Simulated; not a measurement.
# Se4Sr2Sn, a composed functional: a self-consistent calculation at fixed positions

Program: an electronic-structure code (development build), plane waves with its own PAW datasets. The cell is disordered. It was generated, and needn't be a real material.

## Input

Lengths are in Å, energies in eV and positions fractional. Keys for the starting density, mixing and convergence are left out.

```yaml
crystal:
  lattice:
    - [4.792988, 0.732432, 1.123299]
    - [-1.026856, 5.41692, 0.398542]
    - [-1.033256, -0.698776, 5.838053]
  atoms:
    - { symbol: Se, position: [0.513828, 0.813028, 0.460792] }
    - { symbol: Se, position: [0.647063, 0.201683, 0.136887] }
    - { symbol: Sr, position: [0.741196, 0.67593, 0.898231] }
    - { symbol: Sr, position: [0.012031, 0.535683, 0.382169] }
    - { symbol: Se, position: [0.848289, 0.177756, 0.737166] }
    - { symbol: Se, position: [0.445873, 0.252294, 0.532866] }
    - { symbol: Sn, position: [0.261485, 0.002971, 0.90544] }
kpoints:
  mp_grid: { grid: [4, 3, 3], shift: [0.5, 0.0, 0.5] }
magnetization:
  spin_polarized: false
scf:
  occupations: { method: fermi_dirac, width: 0.0358 }
  lower_state_search: "off"
hamiltonian:
  pseudopotentials: { kind: paw }
  xc:
    exchange: { pbe: { weight: 1.0, kappa: 0.918, mu: 0.2298 } }
    correlation: pbe
basis:
  ecutwfc: 420
```

## Result

- Free energy: -35043.5062 eV per cell, -5006.2152 eV per atom (its zero depends on the PAW datasets)
- Energy extrapolated to zero smearing: -35043.4955 eV per cell
- Valence electrons: 98
- k-points at the start of the run: 18
- Spin: not polarised

Electrons near each atom are the smooth valence density's integral over a sphere (radii in Å: Se 1.40, Sr 1.40, Sn 1.40). The spheres may overlap, only waves up to 11 Å⁻¹ are summed, and the values aren't ionic charges.

| Atom | Electrons |
|---|---|
| Se 1 | 15.19 |
| Se 2 | 15.19 |
| Sr 3 | 8.20 |
| Sr 4 | 8.16 |
| Se 5 | 15.35 |
| Se 6 | 15.29 |
| Sn 7 | 12.42 |

Long-wave Fourier components of the smooth valence density, as its integral over the cell times exp(-iG·r), in electrons:

| h k l | d, Å | Re | Im |
|---|---|---|---|
| 0 0 1 | 5.965 | -9.44 | 8.91 |
| 0 1 0 | 5.527 | 16.4 | -18.8 |
| 1 0 0 | 4.973 | -21.1 | 14.2 |
| 0 1 -1 | 4.077 | 2.67 | -12.3 |
| 0 1 1 | 4.031 | 13.5 | 6.78 |
| 1 0 1 | 3.890 | 13.1 | 14.8 |
| 1 0 -1 | 3.753 | 12.6 | -3.24 |
| 1 -1 0 | 3.730 | -17.8 | -5.65 |
| 1 1 0 | 3.664 | -1.53 | -2.20 |
| 1 -1 1 | 3.214 | -2.85 | -1.56 |
| 1 1 1 | 3.150 | 22.8 | 2.14 |
| 1 -1 -1 | 3.114 | 2.23 | -21.3 |
| 1 1 -1 | 3.095 | 0.14 | -11.1 |
| 0 0 2 | 2.983 | 12.1 | 4.92 |

This state isn't known to be the ground state.
